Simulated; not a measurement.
# NaOCN, PBE: a self-consistent calculation at fixed positions

Program: an electronic-structure code (development build), plane waves with its own PAW datasets. The cell is strained, with displaced atoms. It was generated, and needn't be a real material.

## Input

Lengths are in Å, energies in eV and positions fractional. Keys for the starting density, mixing and convergence are left out.

```yaml
crystal:
  lattice:
    - [1.143756, -3.353114, -0.002597]
    - [-0.007553, 1.874567, -2.995021]
    - [4.27269, 3.395156, 0.042378]
  atoms:
    - { symbol: Na, position: [0.509732, 0.499931, 0.504857] }
    - { symbol: O, position: [0.885082, 0.060276, 0.76602] }
    - { symbol: C, position: [0.991838, 0.014471, 0.98455] }
    - { symbol: "N", position: [0.085462, 0.934622, 0.227786] }
kpoints:
  mp_grid: { grid: [6, 6, 4], shift: [0.0, 0.5, 0.0] }
magnetization:
  spin_polarized: false
scf:
  occupations: { method: fermi_dirac }
  lower_state_search: "off"
hamiltonian:
  pseudopotentials: { kind: paw }
  xc: pbe
basis:
  ecutwfc: 420
```

## Result

- Free energy: -2689.3297 eV per cell, -672.3324 eV per atom (its zero depends on the PAW datasets)
- Energy extrapolated to zero smearing: -2689.3297 eV per cell
- Valence electrons: 24
- k-points at the start of the run: 72
- Spin: not polarised

Electrons near each atom are the smooth valence density's integral over a sphere (radii in Å: Na 1.40, O 0.95, C 1.06, N 1.02). The spheres may overlap, only waves up to 11 Å⁻¹ are summed, and the values aren't ionic charges.

| Atom | Electrons |
|---|---|
| Na 1 | 8.34 |
| O 2 | 6.22 |
| C 3 | 5.99 |
| N 4 | 5.26 |

Long-wave Fourier components of the smooth valence density, as its integral over the cell times exp(-iG·r), in electrons:

| h k l | d, Å | Re | Im |
|---|---|---|---|
| 0 0 1 | 5.049 | -3.60 | 1.33 |
| 1 -1 -1 | 3.008 | 2.72 | 0.31 |
| 0 1 0 | 3.001 | 2.80 | -0.46 |
| 1 0 0 | 2.993 | 1.79 | 1.69 |
| 1 0 -1 | 2.856 | 13.8 | -0.64 |
| 1 -1 0 | 2.837 | 12.3 | 1.03 |
| 0 1 1 | 2.823 | 12.2 | 0.82 |
| 0 0 2 | 2.524 | 1.11 | -0.23 |
| 0 1 -1 | 2.390 | 5.79 | -1.07 |
| 1 -1 -2 | 2.389 | 5.65 | -1.13 |
| 1 0 1 | 2.363 | 4.26 | 0.21 |
| 1 0 -2 | 2.171 | -8.00 | -1.16 |
| 1 -1 1 | 2.149 | -8.81 | 1.02 |
| 0 1 2 | 2.140 | -8.86 | 0.82 |

This state isn't known to be the ground state.
